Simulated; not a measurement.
# Ni2O2, a composed functional +U: a self-consistent calculation at fixed positions

Program: an electronic-structure code (development build), plane waves with its own PAW datasets. The cell is a known structure type with other elements put in, at an estimated volume. It was generated, and needn't be a real material.

## Input

Lengths are in Å, energies in eV and positions fractional. Keys for the starting density, mixing and convergence are left out.

```yaml
crystal:
  lattice:
    - [0.0, 3.82244, 3.82244]
    - [1.91122, 0.0, 1.91122]
    - [1.91122, 1.91122, 0.0]
  atoms:
    - { symbol: Ni, position: [0.0, 0.0, 0.0], spin: 2.0 }
    - { symbol: Ni, position: [0.5, 0.0, 0.0], spin: -2.0 }
    - { symbol: O, position: [0.25, 0.5, 0.5], spin: 0.0 }
    - { symbol: O, position: [0.75, 0.5, 0.5], spin: 0.0 }
kpoints:
  mp_grid: { grid: [4, 8, 8], shift: [0.0, 0.0, 0.0] }
magnetization:
  spin_polarized: true
scf:
  occupations: { method: fermi_dirac }
hamiltonian:
  pseudopotentials: { kind: paw }
  xc: { exchange: slater, correlation: pbe }
  hubbard:
    projectors: all-electron-ortho-atomic
    sites: [{ species: Ni, l: d, u: 6.15, j: 0.98 }]
basis:
  ecutwfc: 420
```

## Result

- Free energy: -12575.7681 eV per cell, -3143.9420 eV per atom (its zero depends on the PAW datasets)
- Energy extrapolated to zero smearing: -12575.7681 eV per cell
- Valence electrons: 48
- k-points at the start of the run: 132 (the crystal's symmetry wasn't imposed)
- Spin: collinear
- Total spin moment of the cell: about 0.0 μB

Electrons near each atom are the smooth valence density's integral over a sphere (radii in Å: Ni 1.38, O 0.95). The spheres may overlap, only waves up to 11 Å⁻¹ are summed, and the values aren't ionic charges. The spin moments are the program's own, from other spheres that don't overlap.

| Atom | Electrons | Spin moment, μB |
|---|---|---|
| Ni 1 | 19.26 | 1.51 |
| Ni 2 | 19.26 | -1.51 |
| O 3 | 5.91 | 0.00 |
| O 4 | 5.91 | 0.00 |

Long-wave Fourier components of the smooth valence density, as its integral over the cell times exp(-iG·r), in electrons:

| h k l | d, Å | Re | Im |
|---|---|---|---|
| 0 0 1 | 2.207 | 15.8 | 0.00 |
| 0 1 0 | 2.207 | 15.8 | 0.00 |
| 2 0 0 | 2.207 | 15.8 | 0.00 |
| 2 1 1 | 2.207 | 15.8 | 0.00 |
| 0 1 1 | 1.911 | 25.7 | 0.00 |
| 2 0 1 | 1.911 | 25.7 | 0.00 |
| 2 1 0 | 1.911 | 25.7 | 0.00 |
| 0 1 -1 | 1.351 | 16.4 | 0.00 |
| 2 0 -1 | 1.351 | 16.4 | 0.00 |
| 2 1 2 | 1.351 | 16.4 | 0.00 |
| 2 2 1 | 1.351 | 16.4 | 0.00 |
| 2 -1 0 | 1.351 | 16.4 | 0.00 |
| 4 1 1 | 1.351 | 16.4 | 0.00 |
| 0 1 2 | 1.153 | 8.69 | 0.00 |

This state isn't known to be the ground state.
